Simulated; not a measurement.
# S, a composed functional: a self-consistent calculation at fixed positions

Program: an electronic-structure code (development build), plane waves with its own PAW datasets. The system is an isolated atom, molecule or cluster in a periodic box.

## Input

Lengths are in Å, energies in eV and positions fractional. Keys for the starting density, mixing and convergence are left out.

```yaml
crystal:
  lattice:
    - [11.125929, 0.0, 0.0]
    - [0.0, 10.036572, 0.0]
    - [0.0, 0.0, 11.358776]
  atoms:
    - { symbol: S, position: [0.992484, 0.376848, 0.208627] }
kpoints:
  mp_grid: { grid: [1, 1, 1], shift: [0.0, 0.0, 0.0] }
magnetization:
  spin_polarized: false
scf:
  occupations: { method: fermi_dirac }
  lower_state_search: "off"
hamiltonian:
  pseudopotentials: { kind: paw }
  xc:
    exchange: { pbe: { weight: 1.0, kappa: 0.757, mu: 0.1302 } }
    correlation: pbesol
basis:
  ecutwfc: 420
```

## Result

- Free energy: -882.2333 eV per cell, -882.2333 eV per atom (its zero depends on the PAW datasets)
- Energy extrapolated to zero smearing: -882.0423 eV per cell
- Valence electrons: 6
- k-points at the start of the run: 1
- Spin: not polarised

Electrons near each atom are the smooth valence density's integral over a sphere (radii in Å: S 1.32). The spheres may overlap, only waves up to 11 Å⁻¹ are summed, and the values aren't ionic charges.

| Atom | Electrons |
|---|---|
| S 1 | 4.69 |

Long-wave Fourier components of the smooth valence density, as its integral over the cell times exp(-iG·r), in electrons:

| h k l | d, Å | Re | Im |
|---|---|---|---|
| 0 0 1 | 11.359 | 1.45 | -5.43 |
| 1 0 0 | 11.126 | 5.60 | 0.27 |
| 0 1 0 | 10.037 | -3.95 | -3.86 |
| 1 0 1 | 7.948 | 1.59 | -5.01 |
| 1 0 -1 | 7.948 | 1.11 | 5.14 |
| 0 1 1 | 7.521 | -4.45 | 2.65 |
| 0 1 -1 | 7.521 | 2.55 | -4.51 |
| 1 1 0 | 7.452 | -3.52 | -3.78 |
| 1 -1 0 | 7.452 | -3.86 | 3.43 |
| 1 1 1 | 6.231 | -4.28 | 2.28 |
| 1 1 -1 | 6.231 | 2.58 | -4.11 |
| 1 -1 1 | 6.231 | 2.18 | 4.33 |
| 1 -1 -1 | 6.231 | -4.05 | -2.68 |
| 0 0 2 | 5.679 | -4.03 | -2.31 |

This state isn't known to be the ground state.
